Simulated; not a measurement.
# ISr2N, PBE0 with spin-orbit coupling: a self-consistent calculation at fixed positions

Program: an electronic-structure code (development build), plane waves with its own PAW datasets. The cell is strained, with displaced atoms. It was generated, and needn't be a real material.

## Input

Lengths are in Å, energies in eV and positions fractional. Keys for the starting density, mixing and convergence are left out.

```yaml
crystal:
  lattice:
    - [1.981744, 3.51717, -0.013815]
    - [-2.03154, 3.545919, -0.01934]
    - [-2.004327, 1.154777, 7.798745]
  atoms:
    - { symbol: I, position: [0.990682, 0.007821, 0.999278] }
    - { symbol: Sr, position: [0.291596, 0.42011, 0.840682] }
    - { symbol: Sr, position: [0.743689, 0.492262, 0.185171] }
    - { symbol: "N", position: [0.470714, 0.029594, 0.514341] }
kpoints:
  mp_grid: { grid: [3, 3, 1], shift: [0, 0, 0] }
magnetization:
  noncollinear: true
  spin_orbit: true
scf:
  occupations: { method: fermi_dirac }
hamiltonian:
  pseudopotentials: { kind: paw_fr }
  xc: pbe0
basis:
  ecutwfc: 420
```

## Result

The hybrid ran on the mesh above. Its free energy and density were then corrected to a 5×5×3 mesh, by adding the change that a PBE run showed between the two meshes.

- Free energy: -14982.2826 eV per cell, -3745.5707 eV per atom (its zero depends on the PAW datasets)
- Valence electrons: 42
- k-points at the start of the run: 5
- Spin: spinor wavefunctions, with every site's spin moment under 0.01 μB

Electrons near each atom are the smooth valence density's integral over a sphere (radii in Å: I 1.40, Sr 1.40, N 1.02). The spheres may overlap, only waves up to 11 Å⁻¹ are summed, and the values aren't ionic charges.

| Atom | Electrons |
|---|---|
| I 1 | 15.71 |
| Sr 2 | 8.45 |
| Sr 3 | 8.35 |
| N 4 | 4.23 |

Long-wave Fourier components of the smooth valence density, as its integral over the cell times exp(-iG·r), in electrons:

| h k l | d, Å | Re | Im |
|---|---|---|---|
| 0 0 1 | 7.807 | 18.7 | -0.13 |
| 0 0 2 | 3.903 | 9.83 | 0.44 |
| 1 1 0 | 3.497 | 6.71 | -0.02 |
| 0 1 1 | 3.468 | 4.84 | -0.04 |
| 1 0 0 | 3.429 | 5.82 | 0.13 |
| 1 1 1 | 3.372 | 5.15 | -0.98 |
| 0 1 0 | 3.369 | 4.81 | -4.05 |
| 1 0 -1 | 3.327 | 4.72 | 1.88 |
| 1 1 -1 | 3.036 | 21.2 | 2.26 |
| 0 1 2 | 3.002 | 19.9 | -0.84 |
| 1 0 1 | 2.981 | 20.5 | -0.44 |
| 0 1 -1 | 2.819 | 1.23 | -2.23 |
| 1 1 2 | 2.807 | -0.13 | 0.70 |
| 1 0 -2 | 2.790 | 0.40 | -0.93 |

A later search on this cell and these settings reached a state 293 meV per atom lower, so the state above isn't the ground state.
